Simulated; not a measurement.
# As2Hf2Be2, a composed functional: a self-consistent calculation at fixed positions

Program: an electronic-structure code (development build), plane waves with its own PAW datasets. The cell is a known structure type with other elements put in, then strained and with its atoms displaced. It was generated, and needn't be a real material.

## Input

Lengths are in Å, energies in eV and positions fractional. Keys for the starting density, mixing and convergence are left out.

```yaml
crystal:
  lattice:
    - [3.917751, -0.015387, -0.094469]
    - [-0.015387, 3.894541, -0.006504]
    - [-0.15671, -0.01079, 6.427961]
  atoms:
    - { symbol: As, position: [0.971801, 0.443633, 0.766688] }
    - { symbol: As, position: [0.531261, 0.02053, 0.208327] }
    - { symbol: Hf, position: [0.048815, 0.476223, 0.39087] }
    - { symbol: Hf, position: [0.479573, 0.997381, 0.636326] }
    - { symbol: Be, position: [0.019717, 0.959345, 0.99768] }
    - { symbol: Be, position: [0.50901, 0.520992, 0.959002] }
kpoints:
  mp_grid: { grid: [5, 5, 3], shift: [0.5, 0.0, 0.5] }
magnetization:
  spin_polarized: false
scf:
  occupations: { method: fermi_dirac }
  lower_state_search: "off"
hamiltonian:
  pseudopotentials: { kind: paw }
  xc:
    exchange: { pbe: { weight: 1.0, kappa: 0.503, mu: 0.1488 } }
    correlation: pbe
basis:
  ecutwfc: 420
```

## Result

- Free energy: -41043.7214 eV per cell, -6840.6202 eV per atom (its zero depends on the PAW datasets)
- Energy extrapolated to zero smearing: -41043.6579 eV per cell
- Valence electrons: 86
- k-points at the start of the run: 38
- Spin: not polarised

Electrons near each atom are the smooth valence density's integral over a sphere (radii in Å: As 1.40, Hf 1.40, Be 1.31). The spheres may overlap, only waves up to 11 Å⁻¹ are summed, and the values aren't ionic charges.

| Atom | Electrons |
|---|---|
| As 1 | 14.52 |
| As 2 | 14.23 |
| Hf 3 | 24.07 |
| Hf 4 | 24.08 |
| Be 5 | 1.86 |
| Be 6 | 1.91 |

Long-wave Fourier components of the smooth valence density, as its integral over the cell times exp(-iG·r), in electrons:

| h k l | d, Å | Re | Im |
|---|---|---|---|
| 0 0 1 | 6.422 | -25.7 | 3.71 |
| 1 0 0 | 3.914 | -0.77 | -4.44 |
| 0 1 0 | 3.894 | 0.84 | -7.86 |
| 1 0 -1 | 3.417 | -1.67 | 11.4 |
| 0 1 -1 | 3.335 | 3.41 | -3.61 |
| 0 1 1 | 3.325 | 4.14 | 6.62 |
| 1 0 1 | 3.273 | -4.82 | 2.04 |
| 0 0 2 | 3.211 | -16.9 | -2.89 |
| 1 -1 0 | 2.772 | -49.2 | 7.58 |
| 1 1 0 | 2.750 | -48.6 | -1.63 |
| 1 -1 -1 | 2.575 | 13.5 | -1.01 |
| 1 1 -1 | 2.562 | 8.86 | 1.12 |
| 1 0 -2 | 2.544 | 1.01 | -39.2 |
| 1 -1 1 | 2.516 | 22.3 | -6.68 |

This state isn't known to be the ground state.
